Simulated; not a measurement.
# Cs4In6, PBE: a self-consistent calculation at fixed positions

Program: an electronic-structure code (development build), plane waves with its own PAW datasets. The cell matches entry 1525490 of the Crystallography Open Database, at 0.998 times its volume per atom.

## Input

Lengths are in Å, energies in eV and positions fractional. Keys for the starting density, mixing and convergence are left out.

```yaml
crystal:
  lattice:
    - [0.0, 6.90529, 0.0]
    - [6.90529, 0.0, 0.0]
    - [3.452645, 3.452645, -8.250372]
  atoms:
    - { symbol: Cs, position: [0.25, 0.75, 0.5] }
    - { symbol: In, position: [0.9941, 0.2891, 0.0118] }
    - { symbol: In, position: [0.7109, 0.0059, 0.9882] }
    - { symbol: In, position: [0.9941, 0.6991, 0.0118] }
    - { symbol: In, position: [0.3009, 0.0059, 0.9882] }
    - { symbol: In, position: [0.1398, 0.1398, 0.7204] }
    - { symbol: In, position: [0.8602, 0.8602, 0.2796] }
    - { symbol: Cs, position: [0.388, 0.388, 0.224] }
    - { symbol: Cs, position: [0.612, 0.612, 0.776] }
    - { symbol: Cs, position: [0.75, 0.25, 0.5] }
kpoints:
  mp_grid: { grid: [3, 3, 2], shift: [0.0, 0.0, 0.0] }
magnetization:
  spin_polarized: false
scf:
  occupations: { method: fermi_dirac, width: 0.0144 }
  lower_state_search: "off"
hamiltonian:
  pseudopotentials: { kind: paw }
  xc: pbe
basis:
  ecutwfc: 420
```

## Result

- Free energy: -56271.7822 eV per cell, -5627.1782 eV per atom (its zero depends on the PAW datasets)
- Energy extrapolated to zero smearing: -56271.7822 eV per cell
- Valence electrons: 114
- k-points at the start of the run: 8
- Spin: not polarised

Electrons near each atom are the smooth valence density's integral over a sphere (radii in Å: Cs 1.40, In 1.40). The spheres may overlap, only waves up to 11 Å⁻¹ are summed, and the values aren't ionic charges.

| Atom | Electrons |
|---|---|
| Cs 1 | 6.69 |
| In 2 | 11.50 |
| In 3 | 11.50 |
| In 4 | 11.50 |
| In 5 | 11.50 |
| In 6 | 11.44 |
| In 7 | 11.44 |
| Cs 8 | 6.69 |
| Cs 9 | 6.69 |
| Cs 10 | 6.69 |

Long-wave Fourier components of the smooth valence density, as the integral over the cell of the density times exp(-iG·r), in electrons:

| h k l | d, Å | Re | Im |
|---|---|---|---|
| 0 0 1 | 8.250 | 30.7 | 0.00 |
| 0 1 0 | 6.370 | 20.6 | -1.09 |
| 0 1 1 | 6.370 | 20.6 | 1.09 |
| 1 0 0 | 6.370 | 20.6 | 1.09 |
| 1 0 1 | 6.370 | 20.6 | -1.09 |
| 1 1 1 | 4.883 | 9.20 | 0.00 |
| 1 -1 0 | 4.883 | 9.21 | 0.00 |
| 0 1 2 | 4.302 | 1.86 | 2.76 |
| 0 1 -1 | 4.302 | 1.86 | -2.76 |
| 1 0 2 | 4.302 | 1.86 | -2.76 |
| 1 0 -1 | 4.302 | 1.86 | 2.76 |
| 1 1 0 | 4.202 | -3.08 | 0.00 |
| 1 1 2 | 4.202 | -3.07 | 0.00 |
| 1 -1 1 | 4.202 | -3.08 | 0.00 |

This state isn't known to be the ground state.
